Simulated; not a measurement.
# Pt4Sb4Se4, a composed functional: a self-consistent calculation at fixed positions

Program: an electronic-structure code (development build), plane waves with its own PAW datasets. The cell is a known structure type with other elements put in, then strained and with its atoms displaced. It was generated, and needn't be a real material.

## Input

Lengths are in Å, energies in eV and positions fractional. Keys for the starting density, mixing and convergence are left out.

```yaml
crystal:
  lattice:
    - [6.270035, 8.7e-05, 0.051567]
    - [8.7e-05, 6.389758, 0.004093]
    - [0.051567, 0.004093, 6.455252]
  atoms:
    - { symbol: Pt, position: [0.266839, 0.746019, 0.233699] }
    - { symbol: Pt, position: [0.245848, 0.239183, 0.726441] }
    - { symbol: Pt, position: [0.731462, 0.737002, 0.754852] }
    - { symbol: Pt, position: [0.730758, 0.245963, 0.244476] }
    - { symbol: Sb, position: [0.132314, 0.112785, 0.151011] }
    - { symbol: Sb, position: [0.365813, 0.856997, 0.622007] }
    - { symbol: Sb, position: [0.628885, 0.383039, 0.870013] }
    - { symbol: Sb, position: [0.874238, 0.615182, 0.364309] }
    - { symbol: Se, position: [0.644686, 0.868704, 0.124976] }
    - { symbol: Se, position: [0.882337, 0.12032, 0.607276] }
    - { symbol: Se, position: [0.102769, 0.627664, 0.84796] }
    - { symbol: Se, position: [0.341293, 0.379145, 0.380296] }
kpoints:
  mp_grid: { grid: [3, 3, 3], shift: [0.5, 0.0, 0.5] }
magnetization:
  spin_polarized: false
scf:
  occupations: { method: cold, width: 0.0469 }
  lower_state_search: "off"
hamiltonian:
  pseudopotentials: { kind: paw }
  xc:
    exchange: { pbe: { weight: 1.0, kappa: 1.288, mu: 0.2767 } }
    correlation: lyp
basis:
  ecutwfc: 420
```

## Result

- Free energy: -98625.6207 eV per cell, -8218.8017 eV per atom (its zero depends on the PAW datasets)
- Energy extrapolated to zero smearing: -98625.6203 eV per cell
- Valence electrons: 196
- k-points at the start of the run: 14
- Spin: not polarised

Electrons near each atom are the smooth valence density's integral over a sphere (radii in Å: Pt 1.40, Sb 1.40, Se 1.40). The spheres may overlap, only waves up to 11 Å⁻¹ are summed, and the values aren't ionic charges.

| Atom | Electrons |
|---|---|
| Pt 1 | 17.14 |
| Pt 2 | 17.09 |
| Pt 3 | 17.23 |
| Pt 4 | 17.09 |
| Sb 5 | 13.16 |
| Sb 6 | 13.22 |
| Sb 7 | 13.20 |
| Sb 8 | 13.15 |
| Se 9 | 15.16 |
| Se 10 | 15.07 |
| Se 11 | 15.12 |
| Se 12 | 15.20 |

Long-wave Fourier components of the smooth valence density, as its integral over the cell times exp(-iG·r), in electrons:

| h k l | d, Å | Re | Im |
|---|---|---|---|
| 0 0 1 | 6.455 | -4.41 | -1.21 |
| 0 1 0 | 6.390 | -1.82 | 2.69 |
| 1 0 0 | 6.269 | 0.76 | -0.49 |
| 0 1 1 | 4.544 | -2.50 | 5.12 |
| 0 1 -1 | 4.538 | 2.69 | 11.8 |
| 1 0 1 | 4.534 | -3.22 | 10.9 |
| 1 1 0 | 4.475 | -1.55 | -0.61 |
| 1 -1 0 | 4.475 | 2.64 | 3.96 |
| 1 0 -1 | 4.461 | -2.92 | 3.14 |
| 1 1 1 | 3.699 | 0.97 | -17.4 |
| 1 -1 1 | 3.696 | -1.00 | 11.9 |
| 1 -1 -1 | 3.659 | -7.56 | -22.5 |
| 1 1 -1 | 3.656 | -3.85 | 18.1 |
| 0 0 2 | 3.227 | -50.7 | -5.85 |

This state isn't known to be the ground state.
